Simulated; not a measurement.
# Tm2As3Cu2, PBE: a self-consistent calculation at fixed positions

Program: an electronic-structure code (development build), plane waves with its own PAW datasets. The cell is a crystal's, with a point defect. It was generated, and needn't be a real material.

## Input

Lengths are in Å, energies in eV and positions fractional. Keys for the starting density, mixing and convergence are left out.

```yaml
crystal:
  lattice:
    - [3.572126, -0.03984, -0.073902]
    - [-0.03984, 3.806118, -0.015511]
    - [-0.187497, -0.039353, 10.123307]
  atoms:
    - { symbol: Tm, position: [0.235599, 0.233671, 0.24719] }
    - { symbol: Tm, position: [0.785407, 0.759856, 0.756048] }
    - { symbol: As, position: [0.736893, 0.243362, 0.001224] }
    - { symbol: As, position: [0.809574, 0.735575, 0.336741] }
    - { symbol: As, position: [0.206153, 0.199634, 0.643457] }
    - { symbol: Cu, position: [0.809168, 0.158917, 0.483623] }
    - { symbol: Cu, position: [0.332466, 0.716576, 0.489785] }
kpoints:
  mp_grid: { grid: [5, 5, 2], shift: [0.0, 0.5, 0.0] }
magnetization:
  spin_polarized: false
scf:
  occupations: { method: fermi_dirac }
  lower_state_search: "off"
hamiltonian:
  pseudopotentials: { kind: paw }
  xc: pbe
basis:
  ecutwfc: 420
```

## Result

- Free energy: -53643.7346 eV per cell, -7663.3907 eV per atom (its zero depends on the PAW datasets)
- Energy extrapolated to zero smearing: -53643.3723 eV per cell
- Valence electrons: 129
- k-points at the start of the run: 26
- Spin: not polarised

Electrons near each atom are the smooth valence density's integral over a sphere (radii in Å: Tm 1.40, As 1.40, Cu 1.40). The spheres may overlap, only waves up to 11 Å⁻¹ are summed, and the values aren't ionic charges.

| Atom | Electrons |
|---|---|
| Tm 1 | 21.04 |
| Tm 2 | 20.97 |
| As 3 | 13.78 |
| As 4 | 14.69 |
| As 5 | 14.61 |
| Cu 6 | 19.26 |
| Cu 7 | 18.96 |

Long-wave Fourier components of the smooth valence density, as its integral over the cell times exp(-iG·r), in electrons:

| h k l | d, Å | Re | Im |
|---|---|---|---|
| 0 0 1 | 10.117 | -37.6 | -4.24 |
| 0 0 2 | 5.059 | -1.47 | 5.16 |
| 0 1 0 | 3.805 | 11.3 | -8.79 |
| 0 1 -1 | 3.572 | 10.6 | -14.5 |
| 1 0 0 | 3.570 | 9.57 | 11.4 |
| 0 1 1 | 3.552 | -23.1 | -9.87 |
| 1 0 -1 | 3.409 | 13.0 | 10.5 |
| 0 0 3 | 3.372 | -0.69 | -3.83 |
| 1 0 1 | 3.325 | -18.0 | 12.4 |
| 0 1 -2 | 3.054 | 21.8 | -7.68 |
| 0 1 2 | 3.028 | -17.2 | -13.0 |
| 1 0 -2 | 2.972 | 10.3 | 7.88 |
| 1 0 2 | 2.864 | -29.6 | 9.56 |
| 1 -1 0 | 2.632 | 19.0 | 12.8 |

This state isn't known to be the ground state.
